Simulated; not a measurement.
# Pt2Re4Yb2, r2SCAN: a self-consistent calculation at fixed positions

Program: an electronic-structure code (development build), plane waves with its own PAW datasets. The cell is a known structure type with other elements put in, at an estimated volume. It was generated, and needn't be a real material.

## Input

Lengths are in Å, energies in eV and positions fractional. Keys for the starting density, mixing and convergence are left out.

```yaml
crystal:
  lattice:
    - [4.120424, 0.0, 0.0]
    - [2.060212, -4.864251, 0.0]
    - [0.0, 0.0, -6.825497]
  atoms:
    - { symbol: Pt, position: [0.78901, 0.42198, 0.75] }
    - { symbol: Pt, position: [0.21099, 0.57802, 0.25] }
    - { symbol: Re, position: [0.36479, 0.27042, 0.94911] }
    - { symbol: Re, position: [0.63521, 0.72958, 0.44911] }
    - { symbol: Re, position: [0.63521, 0.72958, 0.05089] }
    - { symbol: Re, position: [0.36479, 0.27042, 0.55089] }
    - { symbol: Yb, position: [0.07562, 0.84876, 0.75] }
    - { symbol: Yb, position: [0.92438, 0.15124, 0.25] }
kpoints:
  mp_grid: { grid: [5, 4, 3], shift: [0.0, 0.0, 0.5] }
magnetization:
  spin_polarized: false
scf:
  occupations: { method: cold, width: 0.0483 }
  lower_state_search: standard
hamiltonian:
  pseudopotentials: { kind: paw }
  xc: r2scan
basis:
  ecutwfc: 500
```

## Result

- Free energy: -96207.1116 eV per cell, -12025.8890 eV per atom (its zero depends on the PAW datasets)
- Energy extrapolated to zero smearing: -96207.1115 eV per cell
- Valence electrons: 144
- k-points at the start of the run: 22
- Spin: not polarised

Electrons near each atom are the smooth valence density's integral over a sphere (radii in Å: Pt 1.40, Re 1.40, Yb 1.40). The spheres may overlap, only waves up to 11 Å⁻¹ are summed, and the values aren't ionic charges.

| Atom | Electrons |
|---|---|
| Pt 1 | 17.60 |
| Pt 2 | 17.60 |
| Re 3 | 13.80 |
| Re 4 | 13.80 |
| Re 5 | 13.80 |
| Re 6 | 13.80 |
| Yb 7 | 22.29 |
| Yb 8 | 22.29 |

Long-wave Fourier components of the smooth valence density, as its integral over the cell times exp(-iG·r), in electrons:

| h k l | d, Å | Re | Im |
|---|---|---|---|
| 0 1 0 | 4.864 | -8.12 | 0.00 |
| 0 1 1 | 3.961 | -5.18 | 0.00 |
| 0 1 -1 | 3.961 | 5.18 | 0.00 |
| 1 0 0 | 3.794 | 12.4 | 0.00 |
| 1 1 0 | 3.794 | 12.4 | 0.00 |
| 0 0 2 | 3.413 | -29.5 | 0.00 |
| 1 0 1 | 3.316 | 1.57 | 0.00 |
| 1 0 -1 | 3.316 | -1.57 | 0.00 |
| 1 1 1 | 3.316 | -1.56 | 0.00 |
| 1 1 -1 | 3.316 | 1.56 | 0.00 |
| 0 1 2 | 2.794 | -3.51 | 0.00 |
| 0 1 -2 | 2.794 | -3.51 | 0.00 |
| 1 2 0 | 2.548 | 14.4 | 0.00 |
| 1 -1 0 | 2.548 | 14.4 | 0.00 |

This state isn't known to be the ground state.
